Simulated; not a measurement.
# Fe2O2Br2, LDA with spin-orbit coupling: a self-consistent calculation at fixed positions

Program: an electronic-structure code (development build), plane waves with its own PAW datasets. The cell is a known structure type with other elements put in, at an estimated volume. It was generated, and needn't be a real material.

## Input

Lengths are in Å, energies in eV and positions fractional. Keys for the starting density, mixing and convergence are left out.

```yaml
crystal:
  lattice:
    - [3.937737, 0.0, 0.0]
    - [0.0, 8.348002, 0.0]
    - [0.0, 0.0, 3.465208]
  atoms:
    - { symbol: Fe, position: [0.0, 0.097, 0.5], spin: 4, spin_axis: [1.0, 0.0, 0.0] }
    - { symbol: Fe, position: [0.5, 0.903, 0.0], spin: 4, spin_axis: [1.0, 0.0, 0.0] }
    - { symbol: O, position: [0.0, 0.917, 0.0] }
    - { symbol: O, position: [0.5, 0.083, 0.5] }
    - { symbol: Br, position: [0.0, 0.305, 0.0] }
    - { symbol: Br, position: [0.5, 0.695, 0.5] }
kpoints:
  mp_grid: { grid: [5, 2, 5], shift: [0.5, 0.0, 0.5] }
magnetization:
  noncollinear: true
  spin_orbit: true
scf:
  occupations: { method: fermi_dirac, width: 0.024 }
hamiltonian:
  pseudopotentials: { kind: paw_fr }
  xc: lda
basis:
  ecutwfc: 420
```

## Result

- Free energy: -15337.7117 eV per cell, -2556.2853 eV per atom (its zero depends on the PAW datasets)
- Energy extrapolated to zero smearing: -15337.7073 eV per cell
- Valence electrons: 58
- k-points at the start of the run: 18
- Spin: spinor wavefunctions
- Total spin moment of the cell: about (7.9, 0.0, 0.0) μB

Electrons near each atom are the smooth valence density's integral over a sphere (radii in Å: Fe 1.40, O 0.95, Br 1.40). The spheres may overlap, only waves up to 11 Å⁻¹ are summed, and the values aren't ionic charges. The spin moments are the program's own, under a smooth weight round each atom that overlaps its neighbours', so an atom can show some of a neighbour's spin and they needn't add up to the total.

| Atom | Electrons | Spin moment (x, y, z), μB |
|---|---|---|
| Fe 1 | 15.57 | 3.19, 0.00, 0.00 |
| Fe 2 | 15.57 | 3.19, 0.00, 0.00 |
| O 3 | 5.55 | 0.59, 0.00, 0.00 |
| O 4 | 5.55 | 0.59, 0.00, 0.00 |
| Br 5 | 6.05 | 0.21, 0.00, 0.00 |
| Br 6 | 6.05 | 0.21, 0.00, 0.00 |

Long-wave Fourier components of the smooth valence density, as its integral over the cell times exp(-iG·r), in electrons:

| h k l | d, Å | Re | Im |
|---|---|---|---|
| 0 1 0 | 8.348 | 30.5 | 0.00 |
| 0 2 0 | 4.174 | 7.21 | 0.00 |
| 1 1 0 | 3.561 | 0.00 | -16.0 |
| 1 -1 0 | 3.561 | 0.00 | 16.0 |
| 0 1 1 | 3.200 | 0.00 | 11.9 |
| 0 1 -1 | 3.200 | 0.00 | 11.9 |
| 1 2 0 | 2.864 | 0.00 | -10.0 |
| 1 -2 0 | 2.864 | 0.00 | 10.0 |
| 0 3 0 | 2.783 | -1.36 | 0.00 |
| 0 2 1 | 2.666 | 0.00 | 29.5 |
| 0 2 -1 | 2.666 | 0.00 | 29.5 |
| 1 0 1 | 2.601 | -8.58 | 0.00 |
| 1 0 -1 | 2.601 | -8.58 | 0.00 |
| 1 1 1 | 2.484 | -11.0 | 0.00 |

This state isn't known to be the ground state.
